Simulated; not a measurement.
# Pd4Te6Hf2, PBE: a self-consistent calculation at fixed positions

Program: an electronic-structure code (development build), plane waves with its own PAW datasets. The cell is a known structure type with other elements put in, at an estimated volume. It was generated, and needn't be a real material.

## Input

Lengths are in Å, energies in eV and positions fractional. Keys for the starting density, mixing and convergence are left out.

```yaml
crystal:
  lattice:
    - [0.0, 4.115278, 0.0]
    - [10.246576, -2.057639, 0.0]
    - [0.913005, 0.0, -7.267953]
  atoms:
    - { symbol: Pd, position: [0.95292, 0.90584, 0.15249] }
    - { symbol: Pd, position: [0.04708, 0.09416, 0.84751] }
    - { symbol: Te, position: [0.41779, 0.83558, 0.36739] }
    - { symbol: Te, position: [0.58221, 0.16442, 0.63261] }
    - { symbol: Te, position: [0.24833, 0.49666, 0.78522] }
    - { symbol: Te, position: [0.75167, 0.50334, 0.21478] }
    - { symbol: Pd, position: [0.28786, 0.57572, 0.42929] }
    - { symbol: Pd, position: [0.71214, 0.42428, 0.57071] }
    - { symbol: Te, position: [0.91672, 0.83344, 0.82037] }
    - { symbol: Te, position: [0.08328, 0.16656, 0.17963] }
    - { symbol: Hf, position: [0.35375, 0.7075, 0.05456] }
    - { symbol: Hf, position: [0.64625, 0.2925, 0.94544] }
kpoints:
  mp_grid: { grid: [5, 2, 3], shift: [0.5, 0.0, 0.5] }
magnetization:
  spin_polarized: false
scf:
  occupations: { method: methfessel_paxton, width: 0.1689 }
  lower_state_search: "off"
hamiltonian:
  pseudopotentials: { kind: paw }
  xc: pbe
basis:
  ecutwfc: 420
```

## Result

- Free energy: -101219.9832 eV per cell, -8434.9986 eV per atom (its zero depends on the PAW datasets)
- Energy extrapolated to zero smearing: -101219.9857 eV per cell
- Valence electrons: 220
- k-points at the start of the run: 16
- Spin: not polarised

Electrons near each atom are the smooth valence density's integral over a sphere (radii in Å: Pd 1.40, Te 1.40, Hf 1.40). The spheres may overlap, only waves up to 11 Å⁻¹ are summed, and the values aren't ionic charges.

| Atom | Electrons |
|---|---|
| Pd 1 | 17.44 |
| Pd 2 | 17.44 |
| Te 3 | 14.19 |
| Te 4 | 14.19 |
| Te 5 | 14.19 |
| Te 6 | 14.19 |
| Pd 7 | 17.44 |
| Pd 8 | 17.44 |
| Te 9 | 14.21 |
| Te 10 | 14.21 |
| Hf 11 | 23.89 |
| Hf 12 | 23.89 |

Long-wave Fourier components of the smooth valence density, as its integral over the cell times exp(-iG·r), in electrons:

| h k l | d, Å | Re | Im |
|---|---|---|---|
| 0 1 0 | 10.167 | -14.7 | 0.00 |
| 0 0 1 | 7.268 | 33.4 | 0.00 |
| 0 1 1 | 6.295 | 52.8 | 0.00 |
| 0 1 -1 | 5.592 | -12.1 | 0.00 |
| 0 2 0 | 5.083 | -8.14 | 0.00 |
| 0 2 1 | 4.433 | -34.8 | 0.00 |
| 1 0 0 | 4.034 | -4.32 | 0.00 |
| 1 -1 0 | 4.034 | -4.32 | 0.00 |
| 0 2 -1 | 3.941 | -34.1 | 0.00 |
| 0 0 2 | 3.634 | 2.11 | 0.00 |
| 0 1 2 | 3.566 | -23.0 | 0.00 |
| 1 0 1 | 3.564 | 7.06 | 0.00 |
| 1 -1 -1 | 3.564 | 7.06 | 0.00 |
| 1 1 0 | 3.518 | 67.5 | 0.00 |

This state isn't known to be the ground state.
